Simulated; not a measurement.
# MgK2H4, PBE: a self-consistent calculation at fixed positions

Program: an electronic-structure code (development build), plane waves with its own PAW datasets. The cell matches entry 1525678 of the Crystallography Open Database, at 1.049 times its volume per atom.

## Input

Lengths are in Å, energies in eV and positions fractional. Keys for the starting density, mixing and convergence are left out.

```yaml
crystal:
  lattice:
    - [0.0, 4.10125, 0.0]
    - [4.10125, 0.0, 0.0]
    - [2.050625, 2.050625, -6.905751]
  atoms:
    - { symbol: Mg, position: [0.0, 0.0, 0.0] }
    - { symbol: K, position: [0.3513, 0.3513, 0.2974] }
    - { symbol: K, position: [0.6487, 0.6487, 0.7026] }
    - { symbol: H, position: [0.1472, 0.1472, 0.7056] }
    - { symbol: H, position: [0.8528, 0.8528, 0.2944] }
    - { symbol: H, position: [0.5, 0.0, 0.0] }
    - { symbol: H, position: [0.0, 0.5, 0.0] }
kpoints:
  mp_grid: { grid: [5, 5, 3], shift: [0.0, 0.0, 0.5] }
magnetization:
  spin_polarized: false
scf:
  occupations: { method: fermi_dirac }
  lower_state_search: "off"
hamiltonian:
  pseudopotentials: { kind: paw }
  xc: pbe
basis:
  ecutwfc: 420
```

## Result

- Free energy: -5064.6157 eV per cell, -723.5165 eV per atom (its zero depends on the PAW datasets)
- Energy extrapolated to zero smearing: -5064.6157 eV per cell
- Valence electrons: 32
- k-points at the start of the run: 24
- Spin: not polarised

Electrons near each atom are the smooth valence density's integral over a sphere (radii in Å: Mg 1.40, K 1.40, H 0.66). The spheres may overlap, only waves up to 11 Å⁻¹ are summed, and the values aren't ionic charges.

| Atom | Electrons |
|---|---|
| Mg 1 | 8.94 |
| K 2 | 7.83 |
| K 3 | 7.83 |
| H 4 | 0.63 |
| H 5 | 0.63 |
| H 6 | 0.65 |
| H 7 | 0.65 |

Long-wave Fourier components of the smooth valence density, as its integral over the cell times exp(-iG·r), in electrons:

| h k l | d, Å | Re | Im |
|---|---|---|---|
| 0 0 1 | 6.906 | 6.06 | 0.00 |
| 0 1 0 | 3.932 | 1.67 | 0.00 |
| 0 1 1 | 3.932 | 1.67 | 0.00 |
| 1 0 0 | 3.932 | 1.67 | 0.00 |
| 1 0 1 | 3.932 | 1.67 | 0.00 |
| 0 0 2 | 3.453 | -1.74 | 0.00 |
| 0 1 2 | 3.062 | 15.3 | 0.00 |
| 0 1 -1 | 3.062 | 15.3 | 0.00 |
| 1 0 2 | 3.062 | 15.3 | 0.00 |
| 1 0 -1 | 3.062 | 15.3 | 0.00 |
| 1 1 1 | 2.900 | 16.8 | 0.00 |
| 1 -1 0 | 2.900 | 16.8 | 0.00 |
| 1 1 0 | 2.674 | 2.16 | 0.00 |
| 1 1 2 | 2.674 | 2.16 | 0.00 |

This state isn't known to be the ground state.
